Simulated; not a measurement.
# Cd5Tb, PBE: a self-consistent calculation at fixed positions

Program: an electronic-structure code (development build), plane waves with its own PAW datasets. The cell is a known structure type with other elements put in, then strained and with its atoms displaced. It was generated, and needn't be a real material.

## Input

Lengths are in Å, energies in eV and positions fractional. Keys for the starting density, mixing and convergence are left out.

```yaml
crystal:
  lattice:
    - [6.017634, 0.023493, 0.007191]
    - [-2.988472, 5.1991, 0.003087]
    - [0.005546, 0.005951, 4.642153]
  atoms:
    - { symbol: Cd, position: [0.308627, 0.627933, 0.99677] }
    - { symbol: Cd, position: [0.673666, 0.387898, 0.965854] }
    - { symbol: Tb, position: [0.979113, 0.987062, 0.995996] }
    - { symbol: Cd, position: [0.511103, 0.984391, 0.522324] }
    - { symbol: Cd, position: [0.527421, 0.495474, 0.439662] }
    - { symbol: Cd, position: [0.013924, 0.458745, 0.474247] }
kpoints:
  mp_grid: { grid: [4, 4, 4], shift: [0.0, 0.5, 0.0] }
magnetization:
  spin_polarized: false
scf:
  occupations: { method: fermi_dirac }
  lower_state_search: "off"
hamiltonian:
  pseudopotentials: { kind: paw }
  xc: pbe
basis:
  ecutwfc: 420
```

## Result

- Free energy: -51211.5150 eV per cell, -8535.2525 eV per atom (its zero depends on the PAW datasets)
- Energy extrapolated to zero smearing: -51211.0434 eV per cell
- Valence electrons: 119
- k-points at the start of the run: 32
- Spin: not polarised

Electrons near each atom are the smooth valence density's integral over a sphere (radii in Å: Cd 1.40, Tb 1.40). The spheres may overlap, only waves up to 11 Å⁻¹ are summed, and the values aren't ionic charges.

| Atom | Electrons |
|---|---|
| Cd 1 | 18.84 |
| Cd 2 | 18.88 |
| Tb 3 | 16.77 |
| Cd 4 | 18.75 |
| Cd 5 | 18.89 |
| Cd 6 | 18.82 |

Long-wave Fourier components of the smooth valence density, as its integral over the cell times exp(-iG·r), in electrons:

| h k l | d, Å | Re | Im |
|---|---|---|---|
| 1 0 0 | 5.229 | -15.8 | 3.93 |
| 0 1 0 | 5.211 | -26.4 | -0.70 |
| 1 -1 0 | 5.194 | -11.9 | 4.93 |
| 0 0 1 | 4.642 | -0.61 | -2.27 |
| 1 0 1 | 3.477 | 12.4 | -1.66 |
| 0 1 1 | 3.470 | 5.64 | 12.5 |
| 1 0 -1 | 3.466 | 16.3 | -1.09 |
| 1 -1 1 | 3.462 | 20.1 | -10.3 |
| 0 1 -1 | 3.462 | 4.00 | -2.48 |
| 1 -1 -1 | 3.460 | 15.9 | 0.96 |
| 1 1 0 | 3.019 | 22.8 | -2.02 |
| 2 -1 0 | 3.009 | 26.3 | 13.9 |
| 1 -2 0 | 2.998 | 20.0 | 2.27 |
| 2 0 0 | 2.614 | 29.5 | -6.97 |

This state isn't known to be the ground state.
